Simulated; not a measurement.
# Co4F8, PBE: a self-consistent calculation at fixed positions

Program: an electronic-structure code (development build), plane waves with its own PAW datasets. The cell is a known structure type with other elements put in, at an estimated volume. It was generated, and needn't be a real material.

## Input

Lengths are in Å, energies in eV and positions fractional. Keys for the starting density, mixing and convergence are left out.

```yaml
crystal:
  lattice:
    - [3.219149, 4.444935, 0.0]
    - [0.523926, 4.444935, 4.466163]
    - [3.743075, 0.0, 4.466163]
  atoms:
    - { symbol: Co, position: [0.0, 0.0, 0.0], spin: 3.0 }
    - { symbol: Co, position: [0.5, 0.5, 0.5], spin: 3.0 }
    - { symbol: Co, position: [0.25, 0.25, 0.25], spin: -3.0 }
    - { symbol: Co, position: [0.75, 0.75, 0.75], spin: 3.0 }
    - { symbol: F, position: [0.4812, 0.8156, 0.4795] }
    - { symbol: F, position: [0.9812, 0.3156, 0.9795] }
    - { symbol: F, position: [0.0656, 0.7312, 0.4737] }
    - { symbol: F, position: [0.5656, 0.2312, 0.9737] }
    - { symbol: F, position: [0.0188, 0.6844, 0.0205] }
    - { symbol: F, position: [0.5188, 0.1844, 0.5205] }
    - { symbol: F, position: [0.4344, 0.7688, 0.0263] }
    - { symbol: F, position: [0.9344, 0.2688, 0.5263] }
kpoints:
  mp_grid: { grid: [4, 4, 4], shift: [0.0, 0.5, 0.5] }
magnetization:
  spin_polarized: true
scf:
  occupations: { method: fermi_dirac }
hamiltonian:
  pseudopotentials: { kind: paw }
  xc: pbe
basis:
  ecutwfc: 420
```

## Result

- Free energy: -26968.0312 eV per cell, -2247.3359 eV per atom (its zero depends on the PAW datasets)
- Energy extrapolated to zero smearing: -26967.9291 eV per cell
- Valence electrons: 124
- k-points at the start of the run: 32
- Spin: collinear
- Total spin moment of the cell: about 5.8 μB

Electrons near each atom are the smooth valence density's integral over a sphere (radii in Å: Co 1.39, F 0.96). The spheres may overlap, only waves up to 11 Å⁻¹ are summed, and the values aren't ionic charges. The spin moments are the program's own, from other spheres that don't overlap.

| Atom | Electrons | Spin moment, μB |
|---|---|---|
| Co 1 | 17.15 | 2.36 |
| Co 2 | 17.15 | 2.36 |
| Co 3 | 17.14 | -2.35 |
| Co 4 | 17.16 | 2.37 |
| F 5 | 6.78 | 0.03 |
| F 6 | 6.78 | 0.08 |
| F 7 | 6.78 | 0.13 |
| F 8 | 6.78 | 0.02 |
| F 9 | 6.78 | 0.03 |
| F 10 | 6.78 | 0.08 |
| F 11 | 6.78 | 0.13 |
| F 12 | 6.78 | 0.02 |

Long-wave Fourier components of the smooth valence density, as the integral over the cell of the density times exp(-iG·r), in electrons:

| h k l | d, Å | Re | Im |
|---|---|---|---|
| 1 1 1 | 4.685 | 0.00 | -0.02 |
| 1 0 -1 | 3.151 | 54.5 | 0.00 |
| 1 2 1 | 3.151 | 54.5 | 0.00 |
| 1 1 2 | 2.756 | 46.1 | 0.00 |
| 0 1 -1 | 2.595 | 34.9 | 0.00 |
| 2 1 1 | 2.595 | 34.9 | 0.00 |
| 1 -1 0 | 2.467 | 25.3 | 0.00 |
| 0 0 2 | 2.342 | 35.3 | 0.00 |
| 2 2 2 | 2.342 | -35.3 | 0.00 |
| 0 2 2 | 2.233 | 12.0 | 0.00 |
| 2 2 0 | 2.223 | 12.4 | 0.00 |
| 0 2 0 | 2.157 | -28.5 | 0.00 |
| 2 0 0 | 2.157 | 28.5 | 0.00 |
| 1 -1 -2 | 1.995 | -16.4 | 0.00 |

A later search on this cell and these settings reached a state 5.3 meV per atom lower, so the state above isn't the ground state.
